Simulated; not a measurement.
# Lu4Ba3O9, PBE: a self-consistent calculation at fixed positions

Program: an electronic-structure code (development build), plane waves with its own PAW datasets. The cell is disordered. It was generated, and needn't be a real material.

## Input

Lengths are in Å, energies in eV and positions fractional. Keys for the starting density, mixing and convergence are left out.

```yaml
crystal:
  lattice:
    - [6.355008, 0.614491, -0.228468]
    - [-0.732069, 6.338704, -0.081283]
    - [-0.478063, 0.053995, 6.542903]
  atoms:
    - { symbol: Lu, position: [0.920665, 0.185995, 0.835488] }
    - { symbol: Ba, position: [0.928059, 0.688352, 0.942986] }
    - { symbol: Lu, position: [0.737841, 0.244011, 0.247584] }
    - { symbol: Ba, position: [0.353121, 0.448686, 0.780952] }
    - { symbol: Lu, position: [0.462597, 0.948189, 0.799292] }
    - { symbol: Lu, position: [0.528317, 0.676214, 0.208535] }
    - { symbol: Ba, position: [0.248461, 0.090765, 0.236096] }
    - { symbol: O, position: [0.594257, 0.45583, 0.497945] }
    - { symbol: O, position: [0.652978, 0.945533, 0.442098] }
    - { symbol: O, position: [0.310374, 0.453869, 0.391318] }
    - { symbol: O, position: [0.912286, 0.876349, 0.295494] }
    - { symbol: O, position: [0.069159, 0.551438, 0.345323] }
    - { symbol: O, position: [0.329797, 0.755712, 0.484345] }
    - { symbol: O, position: [0.211, 0.475995, 0.146734] }
    - { symbol: O, position: [0.607609, 0.222881, 0.610821] }
    - { symbol: O, position: [0.175466, 0.128992, 0.605488] }
kpoints:
  mp_grid: { grid: [3, 3, 3], shift: [0.0, 0.5, 0.0] }
magnetization:
  spin_polarized: false
scf:
  occupations: { method: fermi_dirac }
  lower_state_search: "off"
hamiltonian:
  pseudopotentials: { kind: paw }
  xc: pbe
basis:
  ecutwfc: 420
```

## Result

- Free energy: -81870.5294 eV per cell, -5116.9081 eV per atom (its zero depends on the PAW datasets)
- Energy extrapolated to zero smearing: -81870.3584 eV per cell
- Valence electrons: 184
- k-points at the start of the run: 14
- Spin: not polarised

Electrons near each atom are the smooth valence density's integral over a sphere (radii in Å: Lu 1.40, Ba 1.40, O 0.95). The spheres may overlap, only waves up to 11 Å⁻¹ are summed, and the values aren't ionic charges.

| Atom | Electrons |
|---|---|
| Lu 1 | 22.95 |
| Ba 2 | 7.54 |
| Lu 3 | 22.84 |
| Ba 4 | 7.58 |
| Lu 5 | 22.89 |
| Lu 6 | 23.01 |
| Ba 7 | 7.55 |
| O 8 | 5.55 |
| O 9 | 5.46 |
| O 10 | 5.56 |
| O 11 | 5.43 |
| O 12 | 5.42 |
| O 13 | 5.49 |
| O 14 | 5.62 |
| O 15 | 5.58 |
| O 16 | 5.56 |

Long-wave Fourier components of the smooth valence density, as its integral over the cell times exp(-iG·r), in electrons:

| h k l | d, Å | Re | Im |
|---|---|---|---|
| 0 0 1 | 6.523 | 2.74 | -14.7 |
| 0 1 0 | 6.380 | 10.2 | -15.5 |
| 1 0 0 | 6.351 | -26.9 | 12.8 |
| 1 0 -1 | 4.816 | -2.21 | -1.94 |
| 0 1 1 | 4.565 | 18.2 | 32.4 |
| 0 1 -1 | 4.557 | -10.5 | -29.8 |
| 1 -1 0 | 4.542 | -21.0 | 37.7 |
| 1 1 0 | 4.462 | 21.2 | -19.4 |
| 1 0 1 | 4.324 | 24.7 | 13.9 |
| 1 -1 -1 | 3.872 | -4.05 | 22.0 |
| 1 1 -1 | 3.817 | -13.9 | 6.77 |
| 1 -1 1 | 3.598 | -1.07 | -0.23 |
| 1 1 1 | 3.562 | 5.81 | -31.7 |
| 0 0 2 | 3.261 | -51.8 | 21.8 |

This state isn't known to be the ground state.
